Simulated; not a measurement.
# B5Os3Er2, a composed functional: a self-consistent calculation at fixed positions

Program: an electronic-structure code (development build), plane waves with its own PAW datasets. The cell is a known structure type with other elements put in, then strained and with its atoms displaced. It was generated, and needn't be a real material.

## Input

Lengths are in Å, energies in eV and positions fractional. Keys for the starting density, mixing and convergence are left out.

```yaml
crystal:
  lattice:
    - [-0.004467, 4.142747, -0.053887]
    - [0.718364, -2.140806, 5.088478]
    - [6.876649, -2.078678, 0.18932]
  atoms:
    - { symbol: B, position: [0.38612, 0.993923, 0.296181] }
    - { symbol: B, position: [0.11141, 0.003396, 0.708936] }
    - { symbol: B, position: [0.485153, 0.99959, 0.894549] }
    - { symbol: B, position: [0.594518, 0.002754, 0.110075] }
    - { symbol: B, position: [0.682572, 0.497765, 0.50874] }
    - { symbol: Os, position: [0.871548, 0.859225, 0.404663] }
    - { symbol: Os, position: [0.607179, 0.1327, 0.608901] }
    - { symbol: Os, position: [0.011754, 0.990855, 0.008154] }
    - { symbol: Er, position: [0.047033, 0.439804, 0.232831] }
    - { symbol: Er, position: [0.376029, 0.561817, 0.761841] }
kpoints:
  mp_grid: { grid: [5, 4, 3], shift: [0.5, 0.0, 0.0] }
magnetization:
  spin_polarized: false
scf:
  occupations: { method: gaussian, width: 0.239 }
  lower_state_search: "off"
hamiltonian:
  pseudopotentials: { kind: paw }
  xc: { exchange: { slater: 0.63, pbe: 0.37 }, correlation: pbe }
basis:
  ecutwfc: 420
```

## Result

- Free energy: -58023.9659 eV per cell, -5802.3966 eV per atom (its zero depends on the PAW datasets)
- Energy extrapolated to zero smearing: -58023.4135 eV per cell
- Valence electrons: 107
- k-points at the start of the run: 31
- Spin: not polarised

Electrons near each atom are the smooth valence density's integral over a sphere (radii in Å: B 1.15, Os 1.40, Er 1.40). The spheres may overlap, only waves up to 11 Å⁻¹ are summed, and the values aren't ionic charges.

| Atom | Electrons |
|---|---|
| B 1 | 2.99 |
| B 2 | 3.03 |
| B 3 | 3.63 |
| B 4 | 3.58 |
| B 5 | 3.47 |
| Os 6 | 15.21 |
| Os 7 | 15.25 |
| Os 8 | 15.17 |
| Er 9 | 19.98 |
| Er 10 | 20.00 |

Long-wave Fourier components of the smooth valence density, as its integral over the cell times exp(-iG·r), in electrons:

| h k l | d, Å | Re | Im |
|---|---|---|---|
| 0 0 1 | 6.784 | -4.96 | 0.41 |
| 0 1 0 | 5.042 | 2.27 | 1.33 |
| 0 1 1 | 4.406 | -1.17 | -0.23 |
| 1 -1 -1 | 3.780 | 9.57 | -2.37 |
| 0 1 -1 | 3.763 | 2.75 | -0.36 |
| 1 0 0 | 3.717 | 9.89 | -2.14 |
| 1 -1 0 | 3.661 | 1.96 | 18.1 |
| 1 0 -1 | 3.597 | 2.73 | 20.4 |
| 0 0 2 | 3.392 | -15.3 | -2.71 |
| 0 1 2 | 3.055 | 20.9 | 1.07 |
| 1 -1 -2 | 3.032 | 16.2 | -42.0 |
| 1 0 1 | 3.002 | 15.3 | -42.8 |
| 1 -1 1 | 2.855 | 1.79 | 12.1 |
| 1 0 -2 | 2.821 | 3.99 | 13.3 |

This state isn't known to be the ground state.
